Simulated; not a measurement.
# Ag4Eu2Si4, PBE: a self-consistent calculation at fixed positions

Program: an electronic-structure code (development build), plane waves with its own PAW datasets. The cell matches entry 2310072 of the Crystallography Open Database, at 1.034 times its volume per atom.

## Input

Lengths are in Å, energies in eV and positions fractional. Keys for the starting density, mixing and convergence are left out.

```yaml
crystal:
  lattice:
    - [-2.1086127, 2.1086127, 5.63308045]
    - [4.2172254, -4.2172254, 11.2661609]
    - [2.1086127, 2.1086127, -5.63308045]
  atoms:
    - { symbol: Ag, position: [0.75, 0.125, 0.5] }
    - { symbol: Ag, position: [0.75, 0.625, 0.5] }
    - { symbol: Ag, position: [0.25, 0.375, 0.5] }
    - { symbol: Ag, position: [0.25, 0.875, 0.5] }
    - { symbol: Eu, position: [0.0, 0.0, 0.0], spin: 7.0 }
    - { symbol: Eu, position: [0.0, 0.5, 0.0], spin: -7.0 }
    - { symbol: Si, position: [0.378, 0.189, 0.0] }
    - { symbol: Si, position: [0.378, 0.689, 0.0] }
    - { symbol: Si, position: [0.622, 0.311, 0.0] }
    - { symbol: Si, position: [0.622, 0.811, 0.0] }
kpoints:
  mp_grid: { grid: [5, 3, 6], shift: [0.0, 0.5, 0.0] }
magnetization:
  spin_polarized: true
scf:
  occupations: { method: fermi_dirac }
hamiltonian:
  pseudopotentials: { kind: paw }
  xc: pbe
basis:
  ecutwfc: 420
```

## Result

- Free energy: -50441.3599 eV per cell, -5044.1360 eV per atom (its zero depends on the PAW datasets)
- Energy extrapolated to zero smearing: -50441.2341 eV per cell
- Valence electrons: 126
- k-points at the start of the run: 46
- Spin: collinear
- Total spin moment of the cell: about 0.0 μB

Electrons near each atom are the smooth valence density's integral over a sphere (radii in Å: Ag 1.40, Eu 1.40, Si 1.40). The spheres may overlap, only waves up to 11 Å⁻¹ are summed, and the values aren't ionic charges. The spin moments are the program's own, from other spheres that don't overlap.

| Atom | Electrons | Spin moment, μB |
|---|---|---|
| Ag 1 | 18.27 | 0.00 |
| Ag 2 | 18.27 | 0.00 |
| Ag 3 | 18.27 | 0.00 |
| Ag 4 | 18.27 | 0.00 |
| Eu 5 | 14.74 | 6.68 |
| Eu 6 | 14.74 | -6.68 |
| Si 7 | 3.32 | 0.00 |
| Si 8 | 3.32 | 0.00 |
| Si 9 | 3.32 | 0.00 |
| Si 10 | 3.32 | 0.00 |

Long-wave Fourier components of the smooth valence density, as the integral over the cell of the density times exp(-iG·r), in electrons:

| h k l | d, Å | Re | Im |
|---|---|---|---|
| 1 2 -1 | 5.633 | -38.4 | 0.00 |
| 0 2 0 | 3.950 | 18.1 | 0.00 |
| 0 2 -1 | 3.950 | 18.1 | 0.00 |
| 1 0 0 | 3.950 | 18.1 | 0.00 |
| 1 0 -1 | 3.950 | 18.1 | 0.00 |
| 0 0 1 | 2.982 | -26.9 | 0.00 |
| 1 -2 0 | 2.982 | -27.0 | 0.00 |
| 2 4 -2 | 2.817 | 62.6 | 0.00 |
| 1 4 -2 | 2.805 | 20.4 | 0.00 |
| 1 4 -1 | 2.805 | 20.4 | 0.00 |
| 2 2 -2 | 2.805 | 20.4 | 0.00 |
| 2 2 -1 | 2.805 | 20.4 | 0.00 |
| 0 4 -1 | 2.635 | 62.5 | 0.00 |
| 1 2 0 | 2.635 | 62.5 | 0.00 |

This state isn't known to be the ground state.
